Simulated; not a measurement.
# Sr4Fe2F2O6, a composed functional: a self-consistent calculation at fixed positions

Program: an electronic-structure code (development build), plane waves with its own PAW datasets. The cell is a slab in vacuum. It was generated, and needn't be a real material.

## Input

Lengths are in Å, energies in eV and positions fractional. Keys for the starting density, mixing and convergence are left out.

```yaml
crystal:
  lattice:
    - [5.53367, 0.0, 0.0]
    - [0.033648, 13.326659, 0.0]
    - [0.0, 0.0, 18.52550548]
  atoms:
    - { symbol: Sr, position: [0.378521, 0.131822, 0.46079284] }
    - { symbol: Sr, position: [0.888151, 0.870468, 0.46709272] }
    - { symbol: Sr, position: [0.366054, 0.392098, 0.4621665] }
    - { symbol: Sr, position: [0.867889, 0.604993, 0.46517449] }
    - { symbol: Fe, position: [0.897403, 0.269357, 0.45882689] }
    - { symbol: Fe, position: [0.365657, 0.722429, 0.46042449] }
    - { symbol: F, position: [0.881114, 0.066013, 0.46081181] }
    - { symbol: F, position: [0.382762, 0.932402, 0.45936167] }
    - { symbol: O, position: [0.133307, 0.252135, 0.54117311] }
    - { symbol: O, position: [0.624173, 0.24621, 0.53363725] }
    - { symbol: O, position: [0.629845, 0.741846, 0.53844782] }
    - { symbol: O, position: [0.124511, 0.74716, 0.53887491] }
    - { symbol: O, position: [0.877216, 0.421247, 0.46492912] }
    - { symbol: O, position: [0.37096, 0.578382, 0.46617184] }
kpoints:
  mp_grid: { grid: [3, 2, 1], shift: [0.5, 0.5, 0.0] }
magnetization:
  spin_polarized: false
scf:
  occupations: { method: fermi_dirac, width: 0.0484 }
  lower_state_search: "off"
hamiltonian:
  pseudopotentials: { kind: paw }
  xc: { exchange: { pbe: 0.39, rpw86: 0.61 }, correlation: lyp }
efield:
  axis: 3
  dipole_correction: true
basis:
  ecutwfc: 420
```

## Result

- Free energy: -28316.3881 eV per cell, -2022.5991 eV per atom (its zero depends on the PAW datasets)
- Energy extrapolated to zero smearing: -28316.3059 eV per cell
- Valence electrons: 122
- k-points at the start of the run: 3
- Spin: not polarised

Electrons near each atom are the smooth valence density's integral over a sphere (radii in Å: Sr 1.40, Fe 1.40, F 0.96, O 0.95). The spheres may overlap, only waves up to 11 Å⁻¹ are summed, and the values aren't ionic charges.

| Atom | Electrons |
|---|---|
| Sr 1 | 7.99 |
| Sr 2 | 7.97 |
| Sr 3 | 7.99 |
| Sr 4 | 8.01 |
| Fe 5 | 15.41 |
| Fe 6 | 15.55 |
| F 7 | 6.62 |
| F 8 | 6.62 |
| O 9 | 5.39 |
| O 10 | 5.41 |
| O 11 | 5.40 |
| O 12 | 5.42 |
| O 13 | 5.51 |
| O 14 | 5.53 |

Long-wave Fourier components of the smooth valence density, as its integral over the cell times exp(-iG·r), in electrons:

| h k l | d, Å | Re | Im |
|---|---|---|---|
| 0 0 1 | 18.526 | -117 | -16.7 |
| 0 1 0 | 13.327 | -4.64 | -0.31 |
| 0 1 1 | 10.818 | 3.84 | 0.77 |
| 0 1 -1 | 10.818 | 5.14 | -0.38 |
| 0 0 2 | 9.263 | 102 | 30.8 |
| 0 1 2 | 7.606 | -2.94 | -0.94 |
| 0 1 -2 | 7.606 | -5.23 | 1.15 |
| 0 2 0 | 6.663 | -33.3 | -2.18 |
| 0 2 1 | 6.270 | 31.7 | -0.76 |
| 0 2 -1 | 6.270 | 32.0 | 4.94 |
| 0 0 3 | 6.175 | -81.5 | -40.8 |
| 0 1 3 | 5.603 | 2.14 | 0.88 |
| 0 1 -3 | 5.603 | 4.92 | -1.87 |
| 1 0 0 | 5.534 | 2.31 | -2.67 |

This state isn't known to be the ground state.
